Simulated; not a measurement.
# F8N2Ba2, r2SCAN: a self-consistent calculation at fixed positions

Program: an electronic-structure code (development build), plane waves with its own PAW datasets. The cell is a known structure type with other elements put in, at an estimated volume. It was generated, and needn't be a real material.

## Input

Lengths are in Å, energies in eV and positions fractional. Keys for the starting density, mixing and convergence are left out.

```yaml
crystal:
  lattice:
    - [-5.76307, 0.0, 0.0]
    - [0.0, 0.0, 4.18845]
    - [0.0, 7.346087, 2.094225]
  atoms:
    - { symbol: F, position: [0.9926, 0.0799, 0.8402] }
    - { symbol: F, position: [0.4926, 0.9201, 0.1598] }
    - { symbol: F, position: [0.2764, 0.669, 0.662] }
    - { symbol: F, position: [0.7764, 0.331, 0.338] }
    - { symbol: "N", position: [0.99884, 0.58647, 0.82706] }
    - { symbol: "N", position: [0.49884, 0.41353, 0.17294] }
    - { symbol: Ba, position: [0.54, 0.15076, 0.69848] }
    - { symbol: Ba, position: [0.04, 0.84924, 0.30152] }
    - { symbol: F, position: [0.801, 0.6989, 0.6022] }
    - { symbol: F, position: [0.301, 0.3011, 0.3978] }
    - { symbol: F, position: [0.1645, 0.4689, 0.0622] }
    - { symbol: F, position: [0.6645, 0.5311, 0.9378] }
kpoints:
  mp_grid: { grid: [3, 5, 3], shift: [0.5, 0.5, 0.5] }
magnetization:
  spin_polarized: false
scf:
  occupations: { method: fermi_dirac, width: 0.0194 }
  lower_state_search: "off"
hamiltonian:
  pseudopotentials: { kind: paw }
  xc: r2scan
basis:
  ecutwfc: 500
```

## Result

- Free energy: -19170.7808 eV per cell, -1597.5651 eV per atom (its zero depends on the PAW datasets)
- Energy extrapolated to zero smearing: -19170.7713 eV per cell
- Valence electrons: 86
- k-points at the start of the run: 16
- Spin: not polarised

Electrons near each atom are the smooth valence density's integral over a sphere (radii in Å: F 0.96, N 1.02, Ba 1.40). The spheres may overlap, only waves up to 11 Å⁻¹ are summed, and the values aren't ionic charges.

| Atom | Electrons |
|---|---|
| F 1 | 6.55 |
| F 2 | 6.55 |
| F 3 | 6.65 |
| F 4 | 6.65 |
| N 5 | 3.94 |
| N 6 | 3.94 |
| Ba 7 | 7.34 |
| Ba 8 | 7.34 |
| F 9 | 6.66 |
| F 10 | 6.66 |
| F 11 | 6.57 |
| F 12 | 6.57 |

Long-wave Fourier components of the smooth valence density, as its integral over the cell times exp(-iG·r), in electrons:

| h k l | d, Å | Re | Im |
|---|---|---|---|
| 0 0 1 | 7.346 | 0.93 | 0.00 |
| 1 0 1 | 4.534 | -4.01 | 4.91 |
| 1 0 -1 | 4.534 | 4.01 | -4.91 |
| 0 1 0 | 4.028 | -11.2 | 0.00 |
| 0 1 1 | 4.028 | -11.2 | 0.00 |
| 0 0 2 | 3.673 | -10.0 | 0.00 |
| 1 1 0 | 3.301 | -0.47 | 4.81 |
| 1 1 1 | 3.301 | 0.47 | -4.81 |
| 1 -1 0 | 3.301 | 0.47 | -4.81 |
| 1 -1 -1 | 3.301 | -0.47 | 4.81 |
| 0 1 2 | 3.183 | 5.05 | 0.00 |
| 0 1 -1 | 3.183 | 5.05 | 0.00 |
| 1 0 2 | 3.097 | -5.84 | 13.6 |
| 1 0 -2 | 3.097 | 5.84 | -13.6 |

This state isn't known to be the ground state.
